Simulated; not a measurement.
# CH4, a composed functional: a self-consistent calculation at fixed positions

Program: an electronic-structure code (development build), plane waves with its own PAW datasets. The system is an isolated atom, molecule or cluster in a periodic box.

## Input

Lengths are in Å, energies in eV and positions fractional. Keys for the starting density, mixing and convergence are left out.

```yaml
crystal:
  lattice:
    - [13.158866, 0.0, 0.0]
    - [0.0, 12.957751, 0.0]
    - [0.0, 0.0, 13.122473]
  atoms:
    - { symbol: C, position: [0.502658506, 0.507599288, 0.498059812] }
    - { symbol: H, position: [0.466592728, 0.446475995, 0.44087151] }
    - { symbol: H, position: [0.542403454, 0.451535675, 0.55912849] }
    - { symbol: H, position: [0.43965222, 0.551630277, 0.553066481] }
    - { symbol: H, position: [0.56034778, 0.553524005, 0.469422213] }
kpoints:
  mp_grid: { grid: [1, 1, 1], shift: [0, 0, 0] }
magnetization:
  spin_polarized: false
scf:
  occupations: { method: fermi_dirac, width: 0.0176 }
hamiltonian:
  pseudopotentials: { kind: paw }
  xc:
    exchange: pbe
    correlation: pbe
    exx: { coeff: 0.171, omega: 0.317 }
basis:
  ecutwfc: 420
```

## Result

- Free energy: -315.0498 eV per cell, -63.0100 eV per atom (its zero depends on the PAW datasets)
- Valence electrons: 8
- k-points at the start of the run: 1
- Spin: not polarised

Electrons near each atom are the smooth valence density's integral over a sphere (radii in Å: C 1.06, H 0.66). The spheres may overlap, only waves up to 11 Å⁻¹ are summed, and the values aren't ionic charges.

| Atom | Electrons |
|---|---|
| C 1 | 4.30 |
| H 2 | 0.76 |
| H 3 | 0.76 |
| H 4 | 0.71 |
| H 5 | 0.94 |

Long-wave Fourier components of the smooth valence density, as its integral over the cell times exp(-iG·r), in electrons:

| h k l | d, Å | Re | Im |
|---|---|---|---|
| 1 0 0 | 13.159 | -7.60 | 0.11 |
| 0 0 1 | 13.123 | -7.59 | 0.08 |
| 0 1 0 | 12.958 | -7.59 | 0.21 |
| 1 0 1 | 9.292 | 7.23 | -0.18 |
| 1 0 -1 | 9.292 | 7.21 | -0.05 |
| 1 1 0 | 9.233 | 7.23 | -0.29 |
| 1 -1 0 | 9.233 | 7.21 | 0.07 |
| 0 1 1 | 9.220 | 7.17 | -0.29 |
| 0 1 -1 | 9.220 | 7.24 | -0.14 |
| 1 1 1 | 7.551 | -6.84 | 0.46 |
| 1 1 -1 | 7.551 | -6.89 | 0.15 |
| 1 -1 1 | 7.551 | -6.89 | -0.11 |
| 1 -1 -1 | 7.551 | -6.81 | -0.05 |
| 2 0 0 | 6.579 | 6.53 | -0.20 |

This state isn't known to be the ground state.
